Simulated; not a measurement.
# O12W4, r2SCAN: a self-consistent calculation at fixed positions

Program: an electronic-structure code (development build), plane waves with its own PAW datasets. The cell is a known structure type with other elements put in, then strained and with its atoms displaced. It was generated, and needn't be a real material.

## Input

Lengths are in Å, energies in eV and positions fractional. Keys for the starting density, mixing and convergence are left out.

```yaml
crystal:
  lattice:
    - [13.871967, -0.009693, 0.061073]
    - [-0.00259, 3.739686, 0.014674]
    - [0.017467, 0.015707, 4.01987]
  atoms:
    - { symbol: O, position: [0.093945, 0.24999, 0.563313] }
    - { symbol: O, position: [0.40698, 0.753849, 0.047137] }
    - { symbol: O, position: [0.600604, 0.254175, 0.939395] }
    - { symbol: O, position: [0.895411, 0.762344, 0.434512] }
    - { symbol: O, position: [0.2318, 0.227202, 0.000907] }
    - { symbol: O, position: [0.273012, 0.755991, 0.524504] }
    - { symbol: O, position: [0.740673, 0.278559, 0.469962] }
    - { symbol: O, position: [0.769039, 0.748034, 0.949678] }
    - { symbol: O, position: [0.439623, 0.237305, 0.544439] }
    - { symbol: O, position: [0.068278, 0.741984, 0.019903] }
    - { symbol: O, position: [0.940189, 0.251248, 0.992487] }
    - { symbol: O, position: [0.556211, 0.742981, 0.428664] }
    - { symbol: W, position: [0.101655, 0.233767, 0.100738] }
    - { symbol: W, position: [0.40618, 0.760617, 0.578339] }
    - { symbol: W, position: [0.607201, 0.254063, 0.4288] }
    - { symbol: W, position: [0.903516, 0.750105, 0.937375] }
kpoints:
  mp_grid: { grid: [2, 5, 5], shift: [0.0, 0.5, 0.5] }
magnetization:
  spin_polarized: false
scf:
  occupations: { method: fermi_dirac }
  lower_state_search: "off"
hamiltonian:
  pseudopotentials: { kind: paw }
  xc: r2scan
basis:
  ecutwfc: 500
```

## Result

- Free energy: -48411.4894 eV per cell, -3025.7181 eV per atom (its zero depends on the PAW datasets)
- Energy extrapolated to zero smearing: -48411.4763 eV per cell
- Valence electrons: 128
- k-points at the start of the run: 26
- Spin: not polarised

Electrons near each atom are the smooth valence density's integral over a sphere (radii in Å: O 0.95, W 1.40). The spheres may overlap, only waves up to 11 Å⁻¹ are summed, and the values aren't ionic charges.

| Atom | Electrons |
|---|---|
| O 1 | 5.72 |
| O 2 | 5.72 |
| O 3 | 5.69 |
| O 4 | 5.69 |
| O 5 | 5.54 |
| O 6 | 5.54 |
| O 7 | 5.53 |
| O 8 | 5.54 |
| O 9 | 5.87 |
| O 10 | 5.84 |
| O 11 | 5.84 |
| O 12 | 5.82 |
| W 13 | 13.01 |
| W 14 | 13.10 |
| W 15 | 12.71 |
| W 16 | 12.82 |

Long-wave Fourier components of the smooth valence density, as the integral over the cell of the density times exp(-iG·r), in electrons:

| h k l | d, Å | Re | Im |
|---|---|---|---|
| 1 0 0 | 13.872 | 0.06 | 0.69 |
| 2 0 0 | 6.936 | 16.2 | 0.09 |
| 3 0 0 | 4.624 | -1.58 | -1.94 |
| 0 0 1 | 4.020 | 0.34 | -1.02 |
| 1 0 1 | 3.870 | 30.9 | -2.31 |
| 1 0 -1 | 3.852 | 28.6 | 1.09 |
| 0 1 0 | 3.740 | 1.47 | 0.16 |
| 1 -1 0 | 3.612 | 0.04 | -1.71 |
| 1 1 0 | 3.609 | 0.71 | -3.93 |
| 2 0 1 | 3.491 | -10.9 | -1.95 |
| 4 0 0 | 3.468 | -22.9 | 1.21 |
| 2 0 -1 | 3.465 | 12.0 | 1.04 |
| 2 -1 0 | 3.294 | 38.7 | -0.34 |
| 2 1 0 | 3.290 | -37.7 | 2.45 |

This state isn't known to be the ground state.
